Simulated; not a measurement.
# C2OH3F3, a composed functional: a self-consistent calculation at fixed positions

Program: an electronic-structure code (development build), plane waves with its own PAW datasets. The system is an isolated atom, molecule or cluster in a periodic box.

## Input

Lengths are in Å, energies in eV and positions fractional. Keys for the starting density, mixing and convergence are left out.

```yaml
crystal:
  lattice:
    - [12.284139, 0.0, 0.0]
    - [0.0, 10.652266, 0.0]
    - [0.0, 0.0, 11.123683]
  atoms:
    - { symbol: C, position: [0.447908401, 0.519391741, 0.461293178] }
    - { symbol: O, position: [0.496607475, 0.446489284, 0.550940195] }
    - { symbol: C, position: [0.611067613, 0.457812508, 0.526431245] }
    - { symbol: H, position: [0.469883435, 0.610753386, 0.463052541] }
    - { symbol: H, position: [0.462737224, 0.475978739, 0.372750503] }
    - { symbol: F, position: [0.337537591, 0.508619401, 0.472390849] }
    - { symbol: H, position: [0.63426086, 0.551461806, 0.522034834] }
    - { symbol: F, position: [0.662462409, 0.410822028, 0.627249497] }
    - { symbol: F, position: [0.638509706, 0.389246614, 0.434788548] }
kpoints:
  mp_grid: { grid: [1, 1, 1], shift: [0.0, 0.0, 0.0] }
magnetization:
  spin_polarized: false
scf:
  occupations: { method: fixed }
  lower_state_search: "off"
hamiltonian:
  pseudopotentials: { kind: paw }
  xc:
    exchange: { pbe: { weight: 1.0, kappa: 0.654, mu: 0.2479 } }
    correlation: lyp
basis:
  ecutwfc: 420
```

## Result

- Free energy: -3549.8492 eV per cell, -394.4277 eV per atom (its zero depends on the PAW datasets)
- Valence electrons: 38
- k-points at the start of the run: 1
- Spin: not polarised

Electrons near each atom are the smooth valence density's integral over a sphere (radii in Å: C 1.06, O 0.95, H 0.66, F 0.96). The spheres may overlap, only waves up to 11 Å⁻¹ are summed, and the values aren't ionic charges.

| Atom | Electrons |
|---|---|
| C 1 | 5.18 |
| O 2 | 5.96 |
| C 3 | 5.56 |
| H 4 | 1.00 |
| H 5 | 0.89 |
| F 6 | 6.82 |
| H 7 | 0.97 |
| F 8 | 6.80 |
| F 9 | 6.89 |

Long-wave Fourier components of the smooth valence density, as its integral over the cell times exp(-iG·r), in electrons:

| h k l | d, Å | Re | Im |
|---|---|---|---|
| 1 0 0 | 12.284 | -26.5 | 6.58 |
| 0 0 1 | 11.124 | -33.3 | 1.92 |
| 0 1 0 | 10.652 | -33.4 | -9.55 |
| 1 0 1 | 8.245 | 19.5 | -5.31 |
| 1 0 -1 | 8.245 | 27.5 | -3.40 |
| 1 1 0 | 8.048 | 30.8 | 1.90 |
| 1 -1 0 | 8.048 | 16.1 | -10.4 |
| 0 1 1 | 7.694 | 31.2 | 6.07 |
| 0 1 -1 | 7.694 | 27.6 | 9.42 |
| 1 1 1 | 6.520 | -24.2 | -0.89 |
| 1 1 -1 | 6.520 | -29.4 | -4.32 |
| 1 -1 1 | 6.520 | -10.1 | 7.63 |
| 1 -1 -1 | 6.520 | -19.7 | 7.53 |
| 2 0 0 | 6.142 | 3.14 | -7.53 |

This state isn't known to be the ground state.
